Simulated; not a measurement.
# Sb2Au2Na3, BLYP: a self-consistent calculation at fixed positions

Program: an electronic-structure code (development build), plane waves with its own PAW datasets. The cell is a crystal's, with a point defect. It was generated, and needn't be a real material.

## Input

Lengths are in Å, energies in eV and positions fractional. Keys for the starting density, mixing and convergence are left out.

```yaml
crystal:
  lattice:
    - [4.680264, 3.685545, 0.052691]
    - [4.70844, -3.720119, -0.076367]
    - [0.014904, -0.099687, -5.939934]
  atoms:
    - { symbol: Sb, position: [0.218649, 0.798479, 0.771572] }
    - { symbol: Sb, position: [0.797445, 0.191038, 0.227927] }
    - { symbol: Au, position: [0.495647, 0.477194, 0.981492] }
    - { symbol: Au, position: [0.498602, 0.476354, 0.509153] }
    - { symbol: Na, position: [0.642538, 0.999008, 0.747198] }
    - { symbol: Na, position: [0.325794, 0.038365, 0.24664] }
    - { symbol: Na, position: [0.998554, 0.333451, 0.731775] }
kpoints:
  mp_grid: { grid: [3, 3, 3], shift: [0.5, 0.0, 0.5] }
magnetization:
  spin_polarized: false
scf:
  occupations: { method: fermi_dirac }
  lower_state_search: "off"
hamiltonian:
  pseudopotentials: { kind: paw }
  xc: blyp
basis:
  ecutwfc: 420
```

## Result

- Free energy: -43825.4535 eV per cell, -6260.7791 eV per atom (its zero depends on the PAW datasets)
- Energy extrapolated to zero smearing: -43825.3942 eV per cell
- Valence electrons: 95
- k-points at the start of the run: 14
- Spin: not polarised

Electrons near each atom are the smooth valence density's integral over a sphere (radii in Å: Sb 1.40, Au 1.40, Na 1.40). The spheres may overlap, only waves up to 11 Å⁻¹ are summed, and the values aren't ionic charges.

| Atom | Electrons |
|---|---|
| Sb 1 | 13.24 |
| Sb 2 | 13.19 |
| Au 3 | 17.96 |
| Au 4 | 17.81 |
| Na 5 | 8.27 |
| Na 6 | 8.24 |
| Na 7 | 8.22 |

Long-wave Fourier components of the smooth valence density, as its integral over the cell times exp(-iG·r), in electrons:

| h k l | d, Å | Re | Im |
|---|---|---|---|
| 0 0 1 | 5.937 | 2.54 | 10.8 |
| 0 1 0 | 5.834 | -12.6 | -13.3 |
| 1 0 0 | 5.792 | -27.5 | -1.70 |
| 1 1 0 | 4.694 | 40.4 | -1.81 |
| 0 1 1 | 4.225 | -14.5 | -5.87 |
| 1 0 -1 | 4.196 | -9.06 | -2.98 |
| 0 1 -1 | 4.100 | 17.2 | 7.37 |
| 1 0 1 | 4.098 | 8.84 | 1.92 |
| 1 -1 0 | 3.701 | 0.12 | 2.66 |
| 1 1 1 | 3.691 | -0.22 | -0.33 |
| 1 1 -1 | 3.674 | 6.31 | 1.55 |
| 1 -1 -1 | 3.190 | 5.43 | 4.43 |
| 1 -1 1 | 3.094 | -8.91 | -5.17 |
| 0 0 2 | 2.969 | -13.8 | -0.73 |

This state isn't known to be the ground state.
